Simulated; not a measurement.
# Se6P2Ba2Au2, RPBE: a self-consistent calculation at fixed positions

Program: an electronic-structure code (development build), plane waves with its own PAW datasets. The cell is a known structure type with other elements put in, at an estimated volume. It was generated, and needn't be a real material.

## Input

Lengths are in Å, energies in eV and positions fractional. Keys for the starting density, mixing and convergence are left out.

```yaml
crystal:
  lattice:
    - [4.064899, 0.0, 0.0]
    - [2.03245, -6.772902, 0.0]
    - [0.0, 0.0, -10.284813]
  atoms:
    - { symbol: Se, position: [0.36044, 0.27912, 0.94863] }
    - { symbol: Se, position: [0.63956, 0.72088, 0.44863] }
    - { symbol: Se, position: [0.63956, 0.72088, 0.05137] }
    - { symbol: Se, position: [0.36044, 0.27912, 0.55137] }
    - { symbol: P, position: [0.0, 0.0, 0.0] }
    - { symbol: P, position: [0.0, 0.0, 0.5] }
    - { symbol: Ba, position: [0.75136, 0.49728, 0.75] }
    - { symbol: Ba, position: [0.24864, 0.50272, 0.25] }
    - { symbol: Se, position: [0.07916, 0.84168, 0.75] }
    - { symbol: Se, position: [0.92084, 0.15832, 0.25] }
    - { symbol: Au, position: [0.46505, 0.0699, 0.75] }
    - { symbol: Au, position: [0.53495, 0.9301, 0.25] }
kpoints:
  mp_grid: { grid: [5, 3, 2], shift: [0.0, 0.0, 0.0] }
magnetization:
  spin_polarized: false
scf:
  occupations: { method: cold, width: 0.0223 }
  lower_state_search: "off"
hamiltonian:
  pseudopotentials: { kind: paw }
  xc: rpbe
basis:
  ecutwfc: 420
```

## Result

- Free energy: -72618.0548 eV per cell, -6051.5046 eV per atom (its zero depends on the PAW datasets)
- Energy extrapolated to zero smearing: -72618.0548 eV per cell
- Valence electrons: 164
- k-points at the start of the run: 16
- Spin: not polarised

Electrons near each atom are the smooth valence density's integral over a sphere (radii in Å: Se 1.40, P 1.39, Ba 1.40, Au 1.40). The spheres may overlap, only waves up to 11 Å⁻¹ are summed, and the values aren't ionic charges.

| Atom | Electrons |
|---|---|
| Se 1 | 15.02 |
| Se 2 | 15.02 |
| Se 3 | 15.02 |
| Se 4 | 15.02 |
| P 5 | 3.87 |
| P 6 | 3.87 |
| Ba 7 | 7.43 |
| Ba 8 | 7.43 |
| Se 9 | 15.14 |
| Se 10 | 15.14 |
| Au 11 | 18.05 |
| Au 12 | 18.05 |

Long-wave Fourier components of the smooth valence density, as its integral over the cell times exp(-iG·r), in electrons:

| h k l | d, Å | Re | Im |
|---|---|---|---|
| 0 1 0 | 6.773 | 28.7 | 0.00 |
| 0 1 1 | 5.657 | 8.10 | 0.00 |
| 0 1 -1 | 5.657 | -8.10 | 0.00 |
| 0 0 2 | 5.142 | -21.7 | 0.00 |
| 0 1 2 | 4.096 | -31.5 | 0.00 |
| 0 1 -2 | 4.096 | -31.5 | 0.00 |
| 1 0 0 | 3.893 | -32.4 | 0.00 |
| 1 1 0 | 3.893 | -32.4 | 0.00 |
| 1 0 1 | 3.641 | 20.1 | 0.00 |
| 1 0 -1 | 3.641 | -20.1 | 0.00 |
| 1 1 1 | 3.641 | -20.1 | 0.00 |
| 1 1 -1 | 3.641 | 20.1 | 0.00 |
| 0 2 0 | 3.386 | -24.6 | 0.00 |
| 0 2 1 | 3.217 | -7.12 | 0.00 |

This state isn't known to be the ground state.
